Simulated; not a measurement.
# Cl4Be2, r2SCAN: a self-consistent calculation at fixed positions

Program: an electronic-structure code (development build), plane waves with its own PAW datasets. The cell is strained, with displaced atoms. It was generated, and needn't be a real material. It carries a charge of -1 e.

## Input

Lengths are in Å, energies in eV and positions fractional. Keys for the starting density, mixing and convergence are left out.

```yaml
crystal:
  lattice:
    - [0.045123, 0.078715, 5.301186]
    - [5.307822, 0.056488, 0.045624]
    - [2.68376, 4.899807, -2.553937]
  atoms:
    - { symbol: Cl, position: [0.11807, 0.097323, 0.222432] }
    - { symbol: Cl, position: [0.88352, 0.91263, 0.774402] }
    - { symbol: Cl, position: [0.384899, 0.316207, 0.783794] }
    - { symbol: Cl, position: [0.616047, 0.682752, 0.223685] }
    - { symbol: Be, position: [0.259998, 0.988066, 0.002113] }
    - { symbol: Be, position: [0.747667, 0.003622, 0.00043] }
kpoints:
  mp_grid: { grid: [4, 4, 4], shift: [0.0, 0.0, 0.0] }
magnetization:
  spin_polarized: false
scf:
  occupations: { method: tetrahedron }
  lower_state_search: "off"
hamiltonian:
  pseudopotentials: { kind: paw }
  xc: r2scan
total_charge: -1
basis:
  ecutwfc: 500
```

## Result

- Free energy: -4523.1723 eV per cell, -753.8621 eV per atom (its zero depends on the PAW datasets)
- Valence electrons: 33
- k-points at the start of the run: 36
- Spin: not polarised

Electrons near each atom are the smooth valence density's integral over a sphere (radii in Å: Cl 1.28, Be 1.31). The spheres may overlap, only waves up to 11 Å⁻¹ are summed, and the values aren't ionic charges.

| Atom | Electrons |
|---|---|
| Cl 1 | 6.35 |
| Cl 2 | 6.36 |
| Cl 3 | 6.39 |
| Cl 4 | 6.40 |
| Be 5 | 2.68 |
| Be 6 | 2.62 |

Long-wave Fourier components of the smooth valence density, as the integral over the cell of the density times exp(-iG·r), in electrons:

| h k l | d, Å | Re | Im |
|---|---|---|---|
| 0 0 1 | 4.909 | 6.11 | -0.06 |
| 1 0 0 | 4.722 | -0.17 | -0.04 |
| 0 1 1 | 4.710 | 6.55 | -0.03 |
| 0 1 0 | 4.628 | 6.66 | -0.22 |
| 1 0 -1 | 4.606 | -0.16 | -0.27 |
| 1 1 0 | 3.781 | -0.47 | -0.08 |
| 1 -1 -1 | 3.719 | 0.59 | 0.02 |
| 1 1 1 | 3.049 | -13.6 | 0.33 |
| 1 -1 0 | 2.973 | 12.9 | 0.14 |
| 1 -1 -2 | 2.955 | -12.9 | -0.32 |
| 1 1 -1 | 2.945 | 12.7 | -0.17 |
| 1 0 1 | 2.822 | -0.24 | -0.12 |
| 0 1 2 | 2.812 | -0.86 | -0.12 |
| 0 1 -1 | 2.760 | -1.10 | -0.31 |

This state isn't known to be the ground state.
